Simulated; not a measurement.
# Si2Y2Au2Ge, a composed functional: a self-consistent calculation at fixed positions

Program: an electronic-structure code (development build), plane waves with its own PAW datasets. The cell is a crystal's, with a point defect. It was generated, and needn't be a real material.

## Input

Lengths are in Å, energies in eV and positions fractional. Keys for the starting density, mixing and convergence are left out.

```yaml
crystal:
  lattice:
    - [4.75881, 0.099168, -0.024101]
    - [-2.293523, 3.860767, 0.021991]
    - [-0.042413, 0.020199, 7.85289]
  atoms:
    - { symbol: Si, position: [0.339093, 0.677775, 0.768206] }
    - { symbol: Si, position: [0.667825, 0.339164, 0.275251] }
    - { symbol: "Y", position: [0.994288, 0.004442, 0.99671] }
    - { symbol: "Y", position: [0.003465, 0.997124, 0.505302] }
    - { symbol: Au, position: [0.341081, 0.661994, 0.241197] }
    - { symbol: Au, position: [0.673183, 0.318468, 0.732279] }
    - { symbol: Ge, position: [0.634229, 0.242716, 0.024548] }
kpoints:
  mp_grid: { grid: [4, 5, 3], shift: [0.5, 0.0, 0.0] }
magnetization:
  spin_polarized: false
scf:
  occupations: { method: fermi_dirac }
  lower_state_search: "off"
hamiltonian:
  pseudopotentials: { kind: paw }
  xc: { exchange: rpbe, correlation: pbe }
basis:
  ecutwfc: 420
```

## Result

- Free energy: -39616.6123 eV per cell, -5659.5160 eV per atom (its zero depends on the PAW datasets)
- Energy extrapolated to zero smearing: -39616.5509 eV per cell
- Valence electrons: 82
- k-points at the start of the run: 30
- Spin: not polarised

Electrons near each atom are the smooth valence density's integral over a sphere (radii in Å: Si 1.40, Y 1.40, Au 1.40, Ge 1.40). The spheres may overlap, only waves up to 11 Å⁻¹ are summed, and the values aren't ionic charges.

| Atom | Electrons |
|---|---|
| Si 1 | 3.13 |
| Si 2 | 3.68 |
| Y 3 | 9.09 |
| Y 4 | 8.72 |
| Au 5 | 17.85 |
| Au 6 | 18.04 |
| Ge 7 | 13.83 |

Long-wave Fourier components of the smooth valence density, as its integral over the cell times exp(-iG·r), in electrons:

| h k l | d, Å | Re | Im |
|---|---|---|---|
| 0 0 1 | 7.853 | 11.9 | -1.57 |
| 1 0 0 | 4.142 | -10.2 | 9.23 |
| 1 -1 0 | 3.987 | -11.8 | -5.27 |
| 0 0 2 | 3.926 | -7.29 | -7.24 |
| 0 1 0 | 3.908 | -1.17 | -11.9 |
| 1 0 -1 | 3.673 | 12.7 | 3.45 |
| 1 0 1 | 3.654 | -25.9 | 8.40 |
| 1 -1 -1 | 3.572 | -26.2 | -2.87 |
| 1 -1 1 | 3.538 | 11.3 | -4.54 |
| 0 1 1 | 3.506 | 19.7 | -6.53 |
| 0 1 -1 | 3.491 | -17.9 | -10.3 |
| 1 0 -2 | 2.859 | 12.5 | 3.06 |
| 1 0 2 | 2.840 | 18.9 | 9.77 |
| 1 -1 -2 | 2.814 | 17.4 | -10.7 |

This state isn't known to be the ground state.
